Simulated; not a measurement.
# Ag4O4Ni2, r2SCAN +U: a self-consistent calculation at fixed positions

Program: an electronic-structure code (development build), plane waves with its own PAW datasets. The cell matches entry 1528977 of the Crystallography Open Database, at 1.006 times its volume per atom.

## Input

Lengths are in Å, energies in eV and positions fractional. Keys for the starting density, mixing and convergence are left out.

```yaml
crystal:
  lattice:
    - [0.0, 1.68602409, 16.09096463]
    - [-1.46013822, -0.84301205, 16.09096463]
    - [1.46013822, -0.84301205, 16.09096463]
  atoms:
    - { symbol: Ag, position: [0.10685, 0.10685, 0.10685] }
    - { symbol: Ag, position: [0.60685, 0.60685, 0.60685] }
    - { symbol: Ag, position: [0.39315, 0.39315, 0.39315] }
    - { symbol: Ag, position: [0.89315, 0.89315, 0.89315] }
    - { symbol: O, position: [0.1881, 0.1881, 0.1881] }
    - { symbol: O, position: [0.6881, 0.6881, 0.6881] }
    - { symbol: O, position: [0.3119, 0.3119, 0.3119] }
    - { symbol: O, position: [0.8119, 0.8119, 0.8119] }
    - { symbol: Ni, position: [0.0, 0.0, 0.0], spin: 2.0 }
    - { symbol: Ni, position: [0.5, 0.5, 0.5], spin: 2.0 }
kpoints:
  mp_grid: { grid: [7, 7, 7], shift: [0.0, 0.0, 0.0] }
magnetization:
  spin_polarized: true
scf:
  occupations: { method: fermi_dirac }
hamiltonian:
  pseudopotentials: { kind: paw }
  xc: r2scan
  hubbard: { projectors: atomic, sites: [{ species: Ni, l: d, u_eff: 5.4 }] }
basis:
  ecutwfc: 500
```

## Result

- Free energy: -44373.0633 eV per cell, -4437.3063 eV per atom (its zero depends on the PAW datasets)
- Energy extrapolated to zero smearing: -44373.0085 eV per cell
- Valence electrons: 136
- k-points at the start of the run: 44
- Spin: collinear
- Total spin moment of the cell: about 2.5 μB

Electrons near each atom are the smooth valence density's integral over a sphere (radii in Å: Ag 1.40, O 0.95, Ni 1.38). The spheres may overlap, only waves up to 11 Å⁻¹ are summed, and the values aren't ionic charges. The spin moments are the program's own, from other spheres that don't overlap.

| Atom | Electrons | Spin moment, μB |
|---|---|---|
| Ag 1 | 18.03 | -0.01 |
| Ag 2 | 18.03 | -0.01 |
| Ag 3 | 18.03 | -0.01 |
| Ag 4 | 18.03 | -0.01 |
| O 5 | 5.66 | -0.17 |
| O 6 | 5.66 | -0.17 |
| O 7 | 5.66 | -0.17 |
| O 8 | 5.66 | -0.17 |
| Ni 9 | 18.17 | 1.47 |
| Ni 10 | 18.17 | 1.47 |

Long-wave Fourier components of the smooth valence density, as its integral over the cell times exp(-iG·r), in electrons:

| h k l | d, Å | Re | Im |
|---|---|---|---|
| 2 2 2 | 8.046 | 5.22 | 0.00 |
| 4 4 4 | 4.023 | 17.4 | 0.00 |
| 6 6 6 | 2.682 | 53.7 | 0.00 |
| 0 1 1 | 2.515 | 23.3 | 0.00 |
| 1 1 0 | 2.515 | 23.3 | 0.00 |
| 1 0 1 | 2.515 | 23.3 | 0.00 |
| 2 1 1 | 2.475 | -14.1 | 0.00 |
| 1 2 1 | 2.475 | -14.1 | 0.00 |
| 1 1 2 | 2.475 | -14.1 | 0.00 |
| 3 3 2 | 2.333 | 33.6 | 0.00 |
| 3 2 3 | 2.333 | 33.6 | 0.00 |
| 2 3 3 | 2.333 | 33.6 | 0.00 |
| 4 3 3 | 2.240 | 68.2 | 0.00 |
| 3 4 3 | 2.240 | 68.2 | 0.00 |

This state isn't known to be the ground state.
